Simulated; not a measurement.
# InLu3N, a composed functional: a self-consistent calculation at fixed positions

Program: an electronic-structure code (development build), plane waves with its own PAW datasets. The cell is strained, with displaced atoms. It was generated, and needn't be a real material.

## Input

Lengths are in Å, energies in eV and positions fractional. Keys for the starting density, mixing and convergence are left out.

```yaml
crystal:
  lattice:
    - [4.782994, 0.002325, -0.021314]
    - [0.002325, 4.758793, 0.004613]
    - [-0.021314, 0.004613, 4.748717]
  atoms:
    - { symbol: In, position: [0.984126, 0.007006, 0.013289] }
    - { symbol: Lu, position: [0.515892, 0.471141, 0.004266] }
    - { symbol: Lu, position: [0.956374, 0.464047, 0.499184] }
    - { symbol: Lu, position: [0.497532, 0.99935, 0.472443] }
    - { symbol: "N", position: [0.51422, 0.507379, 0.533466] }
kpoints:
  mp_grid: { grid: [4, 4, 4], shift: [0.5, 0.0, 0.0] }
magnetization:
  spin_polarized: false
scf:
  occupations: { method: fermi_dirac }
  lower_state_search: "off"
hamiltonian:
  pseudopotentials: { kind: paw }
  xc: { exchange: pbe, correlation: lyp }
basis:
  ecutwfc: 420
```

## Result

- Free energy: -50146.4174 eV per cell, -10029.2835 eV per atom (its zero depends on the PAW datasets)
- Energy extrapolated to zero smearing: -50146.3770 eV per cell
- Valence electrons: 93
- k-points at the start of the run: 32
- Spin: not polarised

Electrons near each atom are the smooth valence density's integral over a sphere (radii in Å: In 1.40, Lu 1.40, N 1.02). The spheres may overlap, only waves up to 11 Å⁻¹ are summed, and the values aren't ionic charges.

| Atom | Electrons |
|---|---|
| In 1 | 11.61 |
| Lu 2 | 23.02 |
| Lu 3 | 23.08 |
| Lu 4 | 22.97 |
| N 5 | 4.93 |

Long-wave Fourier components of the smooth valence density, as its integral over the cell times exp(-iG·r), in electrons:

| h k l | d, Å | Re | Im |
|---|---|---|---|
| 1 0 0 | 4.783 | -15.8 | 8.94 |
| 0 1 0 | 4.759 | -14.2 | -8.71 |
| 0 0 1 | 4.749 | -14.7 | -4.27 |
| 1 0 -1 | 3.385 | -5.84 | -4.44 |
| 1 1 0 | 3.375 | -3.96 | -7.72 |
| 1 -1 0 | 3.372 | -6.93 | -5.16 |
| 0 1 1 | 3.365 | -6.30 | -3.89 |
| 0 1 -1 | 3.358 | -5.92 | 4.26 |
| 1 0 1 | 3.355 | -5.76 | -0.32 |
| 1 -1 -1 | 2.759 | 51.8 | -5.04 |
| 1 1 -1 | 2.757 | 50.3 | 7.74 |
| 1 1 1 | 2.745 | 50.3 | 12.8 |
| 1 -1 1 | 2.739 | 51.4 | 0.17 |
| 2 0 0 | 2.391 | 50.3 | 5.86 |

This state isn't known to be the ground state.
